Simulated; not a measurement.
# O6Na4K2Si2, r2SCAN: a self-consistent calculation at fixed positions

Program: an electronic-structure code (development build), plane waves with its own PAW datasets. The cell is a known structure type with other elements put in, at an estimated volume. It was generated, and needn't be a real material.

## Input

Lengths are in Å, energies in eV and positions fractional. Keys for the starting density, mixing and convergence are left out.

```yaml
crystal:
  lattice:
    - [6.273645, 0.0, 0.0]
    - [0.0, 5.819666, 0.0]
    - [0.0, 0.0, 5.784344]
  atoms:
    - { symbol: O, position: [0.25, 0.75, 0.0428] }
    - { symbol: O, position: [0.75, 0.25, 0.9572] }
    - { symbol: Na, position: [0.48, 0.75, 0.371] }
    - { symbol: Na, position: [0.02, 0.75, 0.371] }
    - { symbol: Na, position: [0.98, 0.25, 0.629] }
    - { symbol: Na, position: [0.52, 0.25, 0.629] }
    - { symbol: O, position: [0.25, 0.9623, 0.652] }
    - { symbol: O, position: [0.25, 0.5377, 0.652] }
    - { symbol: O, position: [0.75, 0.0377, 0.348] }
    - { symbol: O, position: [0.75, 0.4623, 0.348] }
    - { symbol: K, position: [0.75, 0.75, 0.9177] }
    - { symbol: K, position: [0.25, 0.25, 0.0823] }
    - { symbol: Si, position: [0.25, 0.75, 0.7948] }
    - { symbol: Si, position: [0.75, 0.25, 0.2052] }
kpoints:
  mp_grid: { grid: [3, 3, 3], shift: [0.5, 0.0, 0.5] }
magnetization:
  spin_polarized: false
scf:
  occupations: { method: fermi_dirac }
  lower_state_search: "off"
hamiltonian:
  pseudopotentials: { kind: paw }
  xc: r2scan
basis:
  ecutwfc: 500
```

## Result

- Free energy: -13736.8780 eV per cell, -981.2056 eV per atom (its zero depends on the PAW datasets)
- Energy extrapolated to zero smearing: -13736.8349 eV per cell
- Valence electrons: 98
- k-points at the start of the run: 8
- Spin: not polarised

Electrons near each atom are the smooth valence density's integral over a sphere (radii in Å: O 0.95, Na 1.40, K 1.40, Si 1.40). The spheres may overlap, only waves up to 11 Å⁻¹ are summed, and the values aren't ionic charges.

| Atom | Electrons |
|---|---|
| O 1 | 5.96 |
| O 2 | 5.96 |
| Na 3 | 8.39 |
| Na 4 | 8.39 |
| Na 5 | 8.39 |
| Na 6 | 8.39 |
| O 7 | 5.92 |
| O 8 | 5.92 |
| O 9 | 5.92 |
| O 10 | 5.92 |
| K 11 | 7.87 |
| K 12 | 7.87 |
| Si 13 | 8.78 |
| Si 14 | 8.78 |

Long-wave Fourier components of the smooth valence density, as its integral over the cell times exp(-iG·r), in electrons:

| h k l | d, Å | Re | Im |
|---|---|---|---|
| 0 0 1 | 5.784 | -10.1 | 0.00 |
| 1 1 0 | 4.267 | 10.6 | 0.00 |
| 1 -1 0 | 4.267 | -10.6 | 0.00 |
| 1 0 1 | 4.253 | 9.38 | 0.00 |
| 1 0 -1 | 4.253 | -9.38 | 0.00 |
| 0 1 1 | 4.103 | 10.5 | 0.00 |
| 0 1 -1 | 4.103 | -10.5 | 0.00 |
| 1 1 1 | 3.434 | -4.57 | 0.00 |
| 1 1 -1 | 3.434 | -4.57 | 0.00 |
| 1 -1 1 | 3.434 | 4.57 | 0.00 |
| 1 -1 -1 | 3.434 | 4.57 | 0.00 |
| 2 0 0 | 3.137 | -14.6 | 0.00 |
| 0 2 0 | 2.910 | -30.8 | 0.00 |
| 0 0 2 | 2.892 | 4.02 | 0.00 |

This state isn't known to be the ground state.
